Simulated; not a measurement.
# TlBr, r2SCAN: a self-consistent calculation at fixed positions

Program: an electronic-structure code (development build), plane waves with its own PAW datasets. The cell is a known structure type with other elements put in, at an estimated volume. It was generated, and needn't be a real material.

## Input

Lengths are in Å, energies in eV and positions fractional. Keys for the starting density, mixing and convergence are left out.

```yaml
crystal:
  lattice:
    - [3.915054, 0.0, 0.0]
    - [0.0, 3.915054, 0.0]
    - [0.0, 0.0, 3.915054]
  atoms:
    - { symbol: Tl, position: [0.0, 0.0, 0.0], spin: 0.5 }
    - { symbol: Br, position: [0.5, 0.5, 0.5], spin: 0.5 }
kpoints:
  mp_grid: { grid: [5, 5, 5], shift: [0.5, 0.5, 0.5] }
magnetization:
  spin_polarized: true
scf:
  occupations: { method: fermi_dirac, width: 0.0736 }
hamiltonian:
  pseudopotentials: { kind: paw }
  xc: r2scan
basis:
  ecutwfc: 500
total_charge: 1.0
```

## Result

- Free energy: -14258.2427 eV per cell, -7129.1214 eV per atom (its zero depends on the PAW datasets)
- Energy extrapolated to zero smearing: -14258.2341 eV per cell
- Valence electrons: 19
- k-points at the start of the run: 10
- Spin: collinear, with every site's spin moment under 0.01 μB

Electrons near each atom are the smooth valence density's integral over a sphere (radii in Å: Tl 1.40, Br 1.40). The spheres may overlap, only waves up to 11 Å⁻¹ are summed, and the values aren't ionic charges.

| Atom | Electrons |
|---|---|
| Tl 1 | 10.87 |
| Br 2 | 5.70 |

Long-wave Fourier components of the smooth valence density, as its integral over the cell times exp(-iG·r), in electrons:

| h k l | d, Å | Re | Im |
|---|---|---|---|
| 0 0 1 | 3.915 | 4.53 | 0.00 |
| 0 1 0 | 3.915 | 4.53 | 0.00 |
| 1 0 0 | 3.915 | 4.53 | 0.00 |
| 0 1 1 | 2.768 | 8.65 | 0.00 |
| 0 1 -1 | 2.768 | 8.65 | 0.00 |
| 1 0 1 | 2.768 | 8.65 | 0.00 |
| 1 0 -1 | 2.768 | 8.65 | 0.00 |
| 1 1 0 | 2.768 | 8.65 | 0.00 |
| 1 -1 0 | 2.768 | 8.65 | 0.00 |
| 1 1 1 | 2.260 | 3.57 | 0.00 |
| 1 1 -1 | 2.260 | 3.57 | 0.00 |
| 1 -1 1 | 2.260 | 3.57 | 0.00 |
| 1 -1 -1 | 2.260 | 3.57 | 0.00 |
| 0 0 2 | 1.958 | 4.37 | 0.00 |

This state isn't known to be the ground state.
